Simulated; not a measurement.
# Bi2Rh3, a composed functional: a self-consistent calculation at fixed positions

Program: an electronic-structure code (development build), plane waves with its own PAW datasets. The cell is a known structure type with other elements put in, then strained and with its atoms displaced. It was generated, and needn't be a real material.

## Input

Lengths are in Å, energies in eV and positions fractional. Keys for the starting density, mixing and convergence are left out.

```yaml
crystal:
  lattice:
    - [3.65727, 0.038945, -0.02894]
    - [-1.794908, 3.269287, 0.022567]
    - [-1.882563, 1.097835, 8.357494]
  atoms:
    - { symbol: Bi, position: [0.213376, 0.836569, 0.544902] }
    - { symbol: Bi, position: [0.605561, 0.379381, 0.802043] }
    - { symbol: Rh, position: [0.381935, 0.58286, 0.166291] }
    - { symbol: Rh, position: [0.846326, 0.180319, 0.402286] }
    - { symbol: Rh, position: [0.035473, 0.01751, 0.99135] }
kpoints:
  mp_grid: { grid: [6, 6, 2], shift: [0.5, 0.0, 0.0] }
magnetization:
  spin_polarized: false
scf:
  occupations: { method: cold, width: 0.0349 }
  lower_state_search: "off"
hamiltonian:
  pseudopotentials: { kind: paw }
  xc: { exchange: { rpw86: 0.82, b88: 0.18 }, correlation: lyp }
basis:
  ecutwfc: 420
```

## Result

- Free energy: -44230.2948 eV per cell, -8846.0590 eV per atom (its zero depends on the PAW datasets)
- Energy extrapolated to zero smearing: -44230.2955 eV per cell
- Valence electrons: 81
- k-points at the start of the run: 36
- Spin: not polarised

Electrons near each atom are the smooth valence density's integral over a sphere (radii in Å: Bi 1.40, Rh 1.40). The spheres may overlap, only waves up to 11 Å⁻¹ are summed, and the values aren't ionic charges.

| Atom | Electrons |
|---|---|
| Bi 1 | 13.36 |
| Bi 2 | 13.09 |
| Rh 3 | 16.07 |
| Rh 4 | 16.67 |
| Rh 5 | 16.41 |

Long-wave Fourier components of the smooth valence density, as its integral over the cell times exp(-iG·r), in electrons:

| h k l | d, Å | Re | Im |
|---|---|---|---|
| 0 0 1 | 8.339 | 2.21 | -5.47 |
| 0 0 2 | 4.170 | 11.7 | 3.24 |
| 0 1 0 | 3.258 | 4.60 | -4.57 |
| 1 0 0 | 3.193 | 4.47 | -3.80 |
| 0 1 1 | 3.184 | -1.29 | 2.91 |
| 1 -1 -1 | 3.149 | -0.73 | -1.39 |
| 1 0 -1 | 3.131 | 1.26 | -2.76 |
| 1 -1 0 | 3.059 | 4.12 | 5.09 |
| 0 1 -1 | 2.904 | -5.63 | -0.41 |
| 1 0 1 | 2.853 | -5.47 | -5.65 |
| 1 -1 -2 | 2.845 | -0.45 | 1.42 |
| 0 0 3 | 2.780 | -8.38 | -6.73 |
| 0 1 2 | 2.755 | 42.0 | 9.91 |
| 1 0 -2 | 2.725 | 40.2 | -13.8 |

This state isn't known to be the ground state.
